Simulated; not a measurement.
# O2BiCs, PBE: a self-consistent calculation at fixed positions

Program: an electronic-structure code (development build), plane waves with its own PAW datasets. The cell is a crystal's, with a point defect. It was generated, and needn't be a real material.

## Input

Lengths are in Å, energies in eV and positions fractional. Keys for the starting density, mixing and convergence are left out.

```yaml
crystal:
  lattice:
    - [-0.052963, 4.46168, -0.049091]
    - [4.398953, -0.052963, 0.011128]
    - [2.154436, 2.286233, -7.553586]
  atoms:
    - { symbol: O, position: [0.135762, 0.127328, 0.72014] }
    - { symbol: O, position: [0.861, 0.856348, 0.274833] }
    - { symbol: Bi, position: [0.989176, 0.001537, 0.001469] }
    - { symbol: Cs, position: [0.644729, 0.660333, 0.686578] }
kpoints:
  mp_grid: { grid: [4, 4, 3], shift: [0.5, 0.5, 0.5] }
magnetization:
  spin_polarized: false
scf:
  occupations: { method: methfessel_paxton, width: 0.018 }
  lower_state_search: "off"
hamiltonian:
  pseudopotentials: { kind: paw }
  xc: pbe
basis:
  ecutwfc: 420
```

## Result

- Free energy: -19198.6802 eV per cell, -4799.6700 eV per atom (its zero depends on the PAW datasets)
- Energy extrapolated to zero smearing: -19198.6802 eV per cell
- Valence electrons: 36
- k-points at the start of the run: 24
- Spin: not polarised

Electrons near each atom are the smooth valence density's integral over a sphere (radii in Å: O 0.95, Bi 1.40, Cs 1.40). The spheres may overlap, only waves up to 11 Å⁻¹ are summed, and the values aren't ionic charges.

| Atom | Electrons |
|---|---|
| O 1 | 5.48 |
| O 2 | 5.43 |
| Bi 3 | 12.82 |
| Cs 4 | 6.69 |

Long-wave Fourier components of the smooth valence density, as the integral over the cell of the density times exp(-iG·r), in electrons:

| h k l | d, Å | Re | Im |
|---|---|---|---|
| 0 0 1 | 7.533 | 8.15 | 6.53 |
| 1 0 1 | 4.302 | 14.8 | -3.54 |
| 1 0 0 | 4.251 | 14.2 | 4.66 |
| 0 1 0 | 4.227 | 14.7 | 4.38 |
| 0 1 1 | 4.217 | 14.2 | -3.76 |
| 0 0 2 | 3.767 | -3.28 | -3.49 |
| 1 0 2 | 3.371 | 4.11 | -0.32 |
| 0 1 -1 | 3.316 | 4.09 | 0.27 |
| 0 1 2 | 3.301 | 3.85 | -1.71 |
| 1 0 -1 | 3.299 | 3.89 | 1.66 |
| 1 -1 0 | 3.170 | 20.9 | 0.59 |
| 1 1 1 | 3.095 | 20.4 | 1.27 |
| 1 -1 1 | 2.941 | 4.93 | 3.21 |
| 1 -1 -1 | 2.902 | 5.17 | -1.98 |

This state isn't known to be the ground state.
